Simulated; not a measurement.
# CRh2B2Ce, PBE: a self-consistent calculation at fixed positions

Program: an electronic-structure code (development build), plane waves with its own PAW datasets. The cell is strained, with displaced atoms. It was generated, and needn't be a real material.

## Input

Lengths are in Å, energies in eV and positions fractional. Keys for the starting density, mixing and convergence are left out.

```yaml
crystal:
  lattice:
    - [0.009935, 3.775465, 0.004856]
    - [3.767893, 0.009935, 0.008911]
    - [1.877117, 1.88627, -4.988037]
  atoms:
    - { symbol: C, position: [0.98526, 0.993408, 0.008712] }
    - { symbol: Rh, position: [0.755401, 0.25659, 0.495005], spin: 3.0 }
    - { symbol: Rh, position: [0.243514, 0.747366, 0.503409], spin: 0.31 }
    - { symbol: B, position: [0.153133, 0.142082, 0.705005] }
    - { symbol: B, position: [0.854757, 0.859038, 0.291844] }
    - { symbol: Ce, position: [0.497105, 0.509415, 0.003687], spin: 6.0 }
kpoints:
  mp_grid: { grid: [5, 5, 4], shift: [0.5, 0.0, 0.5] }
magnetization:
  spin_polarized: true
scf:
  occupations: { method: fermi_dirac, width: 0.0118 }
  lower_state_search: "off"
hamiltonian:
  pseudopotentials: { kind: paw }
  xc: pbe
basis:
  ecutwfc: 420
```

## Result

- Free energy: -19947.5346 eV per cell, -3324.5891 eV per atom (its zero depends on the PAW datasets)
- Valence electrons: 56
- Spin: collinear
- Total spin moment of the cell: about 0.2 μB

Electrons near each atom are the smooth valence density's integral over a sphere (radii in Å: C 1.06, Rh 1.40, B 1.15, Ce 1.40). The spheres may overlap, only waves up to 11 Å⁻¹ are summed, and the values aren't ionic charges. The spin moments are the program's own, from other spheres that don't overlap.

| Atom | Electrons | Spin moment, μB |
|---|---|---|
| C 1 | 4.29 | 0.00 |
| Rh 2 | 16.82 | 0.00 |
| Rh 3 | 16.82 | 0.00 |
| B 4 | 3.52 | 0.00 |
| B 5 | 3.74 | 0.00 |
| Ce 6 | 9.40 | 0.19 |

Long-wave Fourier components of the smooth valence density, as its integral over the cell times exp(-iG·r), in electrons:

| h k l | d, Å | Re | Im |
|---|---|---|---|
| 0 0 1 | 4.995 | -18.2 | -0.53 |
| 1 0 0 | 3.535 | -0.10 | 0.12 |
| 0 1 0 | 3.531 | -1.55 | 0.48 |
| 1 0 1 | 3.529 | -1.17 | 0.09 |
| 0 1 1 | 3.520 | -0.95 | 0.45 |
| 1 1 1 | 2.674 | -11.2 | -0.03 |
| 1 -1 0 | 2.660 | -11.2 | 0.03 |
| 0 1 -1 | 2.501 | -1.99 | 0.33 |
| 1 0 -1 | 2.501 | -4.16 | 0.25 |
| 0 0 2 | 2.497 | 21.1 | -0.23 |
| 1 0 2 | 2.494 | -3.23 | 0.04 |
| 0 1 2 | 2.489 | -2.53 | 0.14 |
| 1 1 0 | 2.362 | 20.7 | 0.02 |
| 1 1 2 | 2.352 | 20.6 | -0.19 |

This state isn't known to be the ground state. An open f shell has many self-consistent states, and a run often ends in a higher one.
